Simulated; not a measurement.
# BAs, PBEsol: a self-consistent calculation at fixed positions

Program: an electronic-structure code (development build), plane waves with its own PAW datasets. The cell matches entry 9008833 of the Crystallography Open Database, at 1.047 times its volume per atom.

## Input

Lengths are in Å, energies in eV and positions fractional. Keys for the starting density, mixing and convergence are left out.

```yaml
crystal:
  lattice:
    - [0.0, 2.425518, 2.425518]
    - [2.425518, 0.0, 2.425518]
    - [2.425518, 2.425518, 0.0]
  atoms:
    - { symbol: B, position: [0.0, 0.0, 0.0] }
    - { symbol: As, position: [0.25, 0.25, 0.25] }
kpoints:
  mp_grid: { grid: [6, 6, 6], shift: [0.0, 0.0, 0.0] }
magnetization:
  spin_polarized: false
scf:
  occupations: { method: fermi_dirac, width: 0.0871 }
  lower_state_search: "off"
hamiltonian:
  pseudopotentials: { kind: paw }
  xc: pbesol
basis:
  ecutwfc: 420
```

## Result

- Free energy: -4965.7172 eV per cell, -2482.8586 eV per atom (its zero depends on the PAW datasets)
- Energy extrapolated to zero smearing: -4965.7172 eV per cell
- Valence electrons: 18
- k-points at the start of the run: 16
- Spin: not polarised

Electrons near each atom are the smooth valence density's integral over a sphere (radii in Å: B 1.15, As 1.40). The spheres may overlap, only waves up to 11 Å⁻¹ are summed, and the values aren't ionic charges.

| Atom | Electrons |
|---|---|
| B 1 | 2.93 |
| As 2 | 14.50 |

Long-wave Fourier components of the smooth valence density, as its integral over the cell times exp(-iG·r), in electrons:

| h k l | d, Å | Re | Im |
|---|---|---|---|
| 0 0 1 | 2.801 | 1.27 | -9.60 |
| 0 1 0 | 2.801 | 1.27 | -9.60 |
| 1 0 0 | 2.801 | 1.27 | -9.60 |
| 1 1 1 | 2.801 | 1.27 | 9.60 |
| 0 1 1 | 2.425 | -7.69 | 0.00 |
| 1 0 1 | 2.425 | -7.69 | 0.00 |
| 1 1 0 | 2.425 | -7.69 | 0.00 |
| 1 2 1 | 1.715 | 6.22 | 0.00 |
| 2 1 1 | 1.715 | 6.22 | 0.00 |
| 0 1 -1 | 1.715 | 6.22 | 0.00 |
| 1 0 -1 | 1.715 | 6.22 | 0.00 |
| 1 1 2 | 1.715 | 6.22 | 0.00 |
| 1 -1 0 | 1.715 | 6.22 | 0.00 |
| 0 1 2 | 1.463 | -0.04 | 4.86 |

This state isn't known to be the ground state.
